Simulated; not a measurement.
# Zn5Ni5, a composed functional: a self-consistent calculation at fixed positions

Program: an electronic-structure code (development build), plane waves with its own PAW datasets. The cell is a slab in vacuum. It was generated, and needn't be a real material.

## Input

Lengths are in Å, energies in eV and positions fractional. Keys for the starting density, mixing and convergence are left out.

```yaml
crystal:
  lattice:
    - [5.41551, 0.0, 0.0]
    - [-0.004837, 3.81431, 0.0]
    - [0.0, 0.0, 20.707433]
  atoms:
    - { symbol: Zn, position: [0.509496, 0.777847, 0.045565] }
    - { symbol: Zn, position: [0.011234, 0.258573, 0.134515] }
    - { symbol: Zn, position: [0.508146, 0.765709, 0.225676] }
    - { symbol: Zn, position: [0.001033, 0.285507, 0.322351] }
    - { symbol: Zn, position: [0.487696, 0.70724, 0.418088] }
    - { symbol: Ni, position: [0.267299, 0.25592, 0.047677], spin: 2.0 }
    - { symbol: Ni, position: [0.754101, 0.761885, 0.136842], spin: 2.0 }
    - { symbol: Ni, position: [0.253431, 0.274471, 0.22986], spin: 2.0 }
    - { symbol: Ni, position: [0.746179, 0.733497, 0.32437], spin: 2.0 }
    - { symbol: Ni, position: [0.255799, 0.229782, 0.411442], spin: 2.0 }
kpoints:
  mp_grid: { grid: [4, 5, 1], shift: [0.5, 0.0, 0.0] }
magnetization:
  spin_polarized: true
scf:
  occupations: { method: fermi_dirac }
hamiltonian:
  pseudopotentials: { kind: paw }
  xc:
    exchange: { pbe: { weight: 1.0, kappa: 0.732, mu: 0.1993 } }
    correlation: pbesol
basis:
  ecutwfc: 420
```

## Result

- Free energy: -45743.6003 eV per cell, -4574.3600 eV per atom (its zero depends on the PAW datasets)
- Energy extrapolated to zero smearing: -45743.4384 eV per cell
- Valence electrons: 150
- k-points at the start of the run: 10
- Spin: collinear, with every site's spin moment under 0.01 μB

Electrons near each atom are the smooth valence density's integral over a sphere (radii in Å: Zn 1.40, Ni 1.38). The spheres may overlap, only waves up to 11 Å⁻¹ are summed, and the values aren't ionic charges.

| Atom | Electrons |
|---|---|
| Zn 1 | 11.27 |
| Zn 2 | 11.39 |
| Zn 3 | 11.37 |
| Zn 4 | 11.41 |
| Zn 5 | 11.26 |
| Ni 6 | 17.39 |
| Ni 7 | 17.51 |
| Ni 8 | 17.43 |
| Ni 9 | 17.45 |
| Ni 10 | 17.39 |

Long-wave Fourier components of the smooth valence density, as its integral over the cell times exp(-iG·r), in electrons:

| h k l | d, Å | Re | Im |
|---|---|---|---|
| 0 0 1 | 20.707 | 13.3 | -103 |
| 0 0 2 | 10.354 | -11.6 | -4.00 |
| 0 0 3 | 6.902 | 12.1 | -34.1 |
| 1 0 0 | 5.415 | -13.2 | -16.7 |
| 1 0 1 | 5.239 | -3.95 | 2.95 |
| 1 0 -1 | 5.239 | 1.98 | -1.92 |
| 0 0 4 | 5.177 | -15.0 | -7.16 |
| 1 0 2 | 4.799 | -7.96 | -19.2 |
| 1 0 -2 | 4.799 | -17.6 | -14.5 |
| 1 0 3 | 4.261 | -10.5 | 3.70 |
| 1 0 -3 | 4.261 | 6.65 | -8.76 |
| 0 0 5 | 4.141 | 11.6 | -15.4 |
| 0 1 0 | 3.814 | -3.95 | -5.69 |
| 0 1 1 | 3.751 | 2.19 | 3.79 |

This state isn't known to be the ground state.
